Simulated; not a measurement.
# S4N4C4Ca2, PBE: a self-consistent calculation at fixed positions

Program: an electronic-structure code (development build), plane waves with its own PAW datasets. The cell is disordered. It was generated, and needn't be a real material.

## Input

Lengths are in Å, energies in eV and positions fractional. Keys for the starting density, mixing and convergence are left out.

```yaml
crystal:
  lattice:
    - [8.413062, 0.40919, 0.680796]
    - [0.115253, 6.67387, -1.290559]
    - [0.816035, 0.356813, 4.937916]
  atoms:
    - { symbol: S, position: [0.160242, 0.911089, 0.816219] }
    - { symbol: S, position: [0.190952, 0.179847, 0.441565] }
    - { symbol: S, position: [0.1587, 0.347829, 0.98295] }
    - { symbol: S, position: [0.882883, 0.10985, 0.755901] }
    - { symbol: "N", position: [0.218789, 0.538538, 0.579179] }
    - { symbol: "N", position: [0.534281, 0.528089, 0.562126] }
    - { symbol: "N", position: [0.17773, 0.684126, 0.220659] }
    - { symbol: "N", position: [0.40453, 0.410509, 0.188754] }
    - { symbol: C, position: [0.397399, 0.753039, 0.386072] }
    - { symbol: C, position: [0.401859, 0.103552, 0.940614] }
    - { symbol: C, position: [0.962297, 0.90907, 0.282626] }
    - { symbol: C, position: [0.413784, 0.761854, 0.921803] }
    - { symbol: Ca, position: [0.617219, 0.096313, 0.35097] }
    - { symbol: Ca, position: [0.737277, 0.569434, 0.982639] }
kpoints:
  mp_grid: { grid: [3, 3, 4], shift: [0.0, 0.0, 0.0] }
magnetization:
  spin_polarized: false
scf:
  occupations: { method: fermi_dirac }
  lower_state_search: "off"
hamiltonian:
  pseudopotentials: { kind: paw }
  xc: pbe
basis:
  ecutwfc: 420
```

## Result

- Free energy: -9745.9060 eV per cell, -696.1361 eV per atom (its zero depends on the PAW datasets)
- Energy extrapolated to zero smearing: -9745.7372 eV per cell
- Valence electrons: 80
- k-points at the start of the run: 19
- Spin: not polarised

Electrons near each atom are the smooth valence density's integral over a sphere (radii in Å: S 1.32, N 1.02, C 1.06, Ca 1.40). The spheres may overlap, only waves up to 11 Å⁻¹ are summed, and the values aren't ionic charges.

| Atom | Electrons |
|---|---|
| S 1 | 4.85 |
| S 2 | 4.84 |
| S 3 | 4.84 |
| S 4 | 5.04 |
| N 5 | 4.15 |
| N 6 | 4.25 |
| N 7 | 4.17 |
| N 8 | 4.19 |
| C 9 | 2.98 |
| C 10 | 3.02 |
| C 11 | 2.99 |
| C 12 | 2.98 |
| Ca 13 | 8.22 |
| Ca 14 | 8.18 |

Long-wave Fourier components of the smooth valence density, as the integral over the cell of the density times exp(-iG·r), in electrons:

| h k l | d, Å | Re | Im |
|---|---|---|---|
| 1 0 0 | 8.167 | -6.72 | -11.6 |
| 0 1 0 | 6.732 | -1.86 | -0.07 |
| 1 1 0 | 5.412 | 8.00 | 2.42 |
| 1 -1 0 | 5.002 | 3.76 | 2.98 |
| 0 0 1 | 4.824 | 2.41 | -4.91 |
| 1 0 1 | 4.705 | 2.31 | 8.28 |
| 0 1 -1 | 4.188 | -4.41 | 3.05 |
| 2 0 0 | 4.084 | -6.62 | -6.71 |
| 1 -1 1 | 4.013 | 1.53 | -5.42 |
| 1 0 -1 | 3.759 | 3.65 | -2.55 |
| 1 1 1 | 3.718 | 5.78 | -6.52 |
| 0 1 1 | 3.699 | -4.02 | 2.07 |
| 2 1 0 | 3.623 | 4.72 | 0.22 |
| 2 0 1 | 3.596 | -9.02 | 3.71 |

This state isn't known to be the ground state.
